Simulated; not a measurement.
# Zn13Co, r2SCAN: a self-consistent calculation at fixed positions

Program: an electronic-structure code (development build), plane waves with its own PAW datasets. The cell is disordered. It was generated, and needn't be a real material.

## Input

Lengths are in Å, energies in eV and positions fractional. Keys for the starting density, mixing and convergence are left out.

```yaml
crystal:
  lattice:
    - [6.156185, 0.271439, 0.578088]
    - [0.746631, 5.205537, 0.95686]
    - [-0.052437, 0.502544, 6.487839]
  atoms:
    - { symbol: Zn, position: [0.59394, 0.206425, 0.852219] }
    - { symbol: Zn, position: [0.098829, 0.808442, 0.138566] }
    - { symbol: Zn, position: [0.637245, 0.713975, 0.578813] }
    - { symbol: Zn, position: [0.920022, 0.259351, 0.154765] }
    - { symbol: Co, position: [0.941518, 0.380909, 0.762775] }
    - { symbol: Zn, position: [0.108471, 0.148449, 0.486728] }
    - { symbol: Zn, position: [0.333982, 0.938214, 0.795165] }
    - { symbol: Zn, position: [0.962122, 0.835614, 0.787062] }
    - { symbol: Zn, position: [0.695466, 0.914261, 0.200271] }
    - { symbol: Zn, position: [0.651604, 0.628832, 0.967125] }
    - { symbol: Zn, position: [0.349233, 0.244042, 0.166499] }
    - { symbol: Zn, position: [0.291657, 0.545827, 0.677965] }
    - { symbol: Zn, position: [0.685302, 0.175929, 0.482158] }
    - { symbol: Zn, position: [0.446814, 0.590666, 0.311685] }
kpoints:
  mp_grid: { grid: [3, 4, 3], shift: [0.5, 0.5, 0.5] }
magnetization:
  spin_polarized: false
scf:
  occupations: { method: fermi_dirac, width: 0.0227 }
  lower_state_search: "off"
hamiltonian:
  pseudopotentials: { kind: paw }
  xc: r2scan
basis:
  ecutwfc: 500
```

## Result

- Free energy: -48361.4532 eV per cell, -3454.3895 eV per atom (its zero depends on the PAW datasets)
- Energy extrapolated to zero smearing: -48361.4480 eV per cell
- Valence electrons: 173
- k-points at the start of the run: 18
- Spin: not polarised

Electrons near each atom are the smooth valence density's integral over a sphere (radii in Å: Zn 1.40, Co 1.39). The spheres may overlap, only waves up to 11 Å⁻¹ are summed, and the values aren't ionic charges.

| Atom | Electrons |
|---|---|
| Zn 1 | 11.64 |
| Zn 2 | 11.38 |
| Zn 3 | 11.64 |
| Zn 4 | 11.58 |
| Co 5 | 16.75 |
| Zn 6 | 11.48 |
| Zn 7 | 11.61 |
| Zn 8 | 11.58 |
| Zn 9 | 11.68 |
| Zn 10 | 11.71 |
| Zn 11 | 11.38 |
| Zn 12 | 11.54 |
| Zn 13 | 11.51 |
| Zn 14 | 11.61 |

Long-wave Fourier components of the smooth valence density, as its integral over the cell times exp(-iG·r), in electrons:

| h k l | d, Å | Re | Im |
|---|---|---|---|
| 0 0 1 | 6.291 | 5.81 | 13.4 |
| 1 0 0 | 6.061 | -3.13 | 11.4 |
| 0 1 0 | 5.085 | 1.61 | -4.62 |
| 0 1 1 | 4.523 | -3.00 | -4.32 |
| 1 0 1 | 4.456 | 2.75 | 12.0 |
| 1 1 0 | 4.302 | 7.79 | -9.65 |
| 1 0 -1 | 4.279 | 5.44 | -4.79 |
| 1 1 1 | 4.012 | 3.68 | -1.79 |
| 1 -1 0 | 3.586 | 3.69 | 11.5 |
| 0 1 -1 | 3.558 | 5.53 | 14.2 |
| 1 -1 -1 | 3.332 | -17.1 | -1.49 |
| 1 1 -1 | 3.219 | -13.4 | 9.04 |
| 0 0 2 | 3.146 | -28.1 | -11.3 |
| 2 0 0 | 3.031 | 5.22 | -7.59 |

This state isn't known to be the ground state.
